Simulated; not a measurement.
# LiBC4N4, a composed functional: a self-consistent calculation at fixed positions

Program: an electronic-structure code (development build), plane waves with its own PAW datasets. The cell is strained, with displaced atoms. It was generated, and needn't be a real material.

## Input

Lengths are in Å, energies in eV and positions fractional. Keys for the starting density, mixing and convergence are left out.

```yaml
crystal:
  lattice:
    - [5.566284, 0.00796, -0.023488]
    - [0.00796, 5.485875, 0.0296]
    - [-0.023488, 0.0296, 5.521333]
  atoms:
    - { symbol: Li, position: [0.500169, 0.498067, 0.49949] }
    - { symbol: B, position: [0.999565, 0.002635, 0.00175] }
    - { symbol: C, position: [0.831675, 0.169521, 0.163824] }
    - { symbol: C, position: [0.165537, 0.169878, 0.837285] }
    - { symbol: C, position: [0.170153, 0.834739, 0.169308] }
    - { symbol: C, position: [0.832104, 0.834386, 0.830235] }
    - { symbol: "N", position: [0.714388, 0.290083, 0.287877] }
    - { symbol: "N", position: [0.289018, 0.28652, 0.709867] }
    - { symbol: "N", position: [0.286175, 0.713451, 0.284458] }
    - { symbol: "N", position: [0.714472, 0.715044, 0.714219] }
kpoints:
  mp_grid: { grid: [2, 2, 2], shift: [0, 0, 0] }
magnetization:
  spin_polarized: false
scf:
  occupations: { method: fermi_dirac }
hamiltonian:
  pseudopotentials: { kind: paw }
  xc:
    exchange: pbe
    correlation: pbe
    exx: [{ coeff: 0.289, omega: 1.113 }, { coeff: 0.039 }]
basis:
  ecutwfc: 420
```

## Result

The hybrid ran on the mesh above. Its free energy and density were then corrected to a 3×4×3 mesh, by adding the change that a PBE run showed between the two meshes.

- Free energy: -2899.2453 eV per cell, -289.9245 eV per atom (its zero depends on the PAW datasets)
- Valence electrons: 42
- k-points at the start of the run: 8
- Spin: not polarised

Electrons near each atom are the smooth valence density's integral over a sphere (radii in Å: Li 1.40, B 1.15, C 1.06, N 1.02). The spheres may overlap, only waves up to 11 Å⁻¹ are summed, and the values aren't ionic charges.

| Atom | Electrons |
|---|---|
| Li 1 | 3.26 |
| B 2 | 3.86 |
| C 3 | 4.73 |
| C 4 | 4.68 |
| C 5 | 4.91 |
| C 6 | 4.84 |
| N 7 | 5.28 |
| N 8 | 5.25 |
| N 9 | 5.41 |
| N 10 | 5.37 |

Long-wave Fourier components of the smooth valence density, as its integral over the cell times exp(-iG·r), in electrons:

| h k l | d, Å | Re | Im |
|---|---|---|---|
| 1 0 0 | 5.566 | 2.23 | 0.04 |
| 0 0 1 | 5.521 | 2.27 | -0.07 |
| 0 1 0 | 5.486 | 2.18 | -0.10 |
| 1 0 -1 | 3.937 | 7.80 | 0.01 |
| 1 1 0 | 3.913 | 7.55 | -0.08 |
| 0 1 1 | 3.913 | 7.57 | 0.08 |
| 1 0 1 | 3.903 | 7.32 | -0.01 |
| 1 -1 0 | 3.901 | 7.48 | -0.01 |
| 0 1 -1 | 3.871 | 7.53 | -0.13 |
| 1 -1 -1 | 3.207 | 0.65 | -19.2 |
| 1 1 1 | 3.195 | 0.35 | -19.6 |
| 1 1 -1 | 3.190 | 0.97 | 19.2 |
| 1 -1 1 | 3.166 | 0.34 | 19.4 |
| 2 0 0 | 2.783 | -12.4 | 0.14 |

This state isn't known to be the ground state.
